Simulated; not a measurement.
# W2Al2B2H, r2SCAN: a self-consistent calculation at fixed positions

Program: an electronic-structure code (development build), plane waves with its own PAW datasets. The cell is a crystal's, with a point defect. It was generated, and needn't be a real material.

## Input

Lengths are in Å, energies in eV and positions fractional. Keys for the starting density, mixing and convergence are left out.

```yaml
crystal:
  lattice:
    - [3.285937, -0.012533, -0.01481]
    - [1.670188, -7.075039, 0.02501]
    - [0.014349, 0.014462, -3.217963]
  atoms:
    - { symbol: W, position: [0.915867, 0.178716, 0.745397] }
    - { symbol: W, position: [0.093765, 0.82625, 0.264797] }
    - { symbol: Al, position: [0.292795, 0.398633, 0.237567] }
    - { symbol: Al, position: [0.69708, 0.601888, 0.757748] }
    - { symbol: B, position: [0.469075, 0.070517, 0.244954] }
    - { symbol: B, position: [0.538544, 0.928809, 0.74391] }
    - { symbol: H, position: [0.655397, 0.512656, 0.248439] }
kpoints:
  mp_grid: { grid: [6, 3, 6], shift: [0.0, 0.0, 0.0] }
magnetization:
  spin_polarized: false
scf:
  occupations: { method: fermi_dirac }
  lower_state_search: "off"
hamiltonian:
  pseudopotentials: { kind: paw }
  xc: r2scan
basis:
  ecutwfc: 500
```

## Result

- Free energy: -22203.8980 eV per cell, -3171.9854 eV per atom (its zero depends on the PAW datasets)
- Energy extrapolated to zero smearing: -22203.8484 eV per cell
- Valence electrons: 41
- k-points at the start of the run: 56
- Spin: not polarised

Electrons near each atom are the smooth valence density's integral over a sphere (radii in Å: W 1.40, Al 1.40, B 1.15, H 0.66). The spheres may overlap, only waves up to 11 Å⁻¹ are summed, and the values aren't ionic charges.

| Atom | Electrons |
|---|---|
| W 1 | 12.60 |
| W 2 | 12.62 |
| Al 3 | 2.65 |
| Al 4 | 2.63 |
| B 5 | 3.14 |
| B 6 | 3.14 |
| H 7 | 0.79 |

Long-wave Fourier components of the smooth valence density, as the integral over the cell of the density times exp(-iG·r), in electrons:

| h k l | d, Å | Re | Im |
|---|---|---|---|
| 0 1 0 | 7.068 | 11.1 | -0.09 |
| 0 2 0 | 3.534 | -7.04 | 0.24 |
| 0 0 1 | 3.218 | -0.90 | -0.69 |
| 1 1 0 | 3.206 | 10.5 | -1.18 |
| 1 0 0 | 3.195 | 9.69 | 0.25 |
| 0 1 -1 | 2.939 | -11.6 | -0.94 |
| 0 1 1 | 2.919 | 10.6 | 0.00 |
| 1 2 0 | 2.705 | -2.68 | 0.67 |
| 1 -1 0 | 2.686 | -2.15 | -0.44 |
| 0 2 -1 | 2.390 | -6.82 | 0.51 |
| 0 2 1 | 2.369 | 7.46 | -1.18 |
| 0 3 0 | 2.356 | -10.4 | 0.61 |
| 1 0 1 | 2.280 | -5.61 | 0.69 |
| 1 1 1 | 2.279 | 4.50 | -0.65 |

This state isn't known to be the ground state.
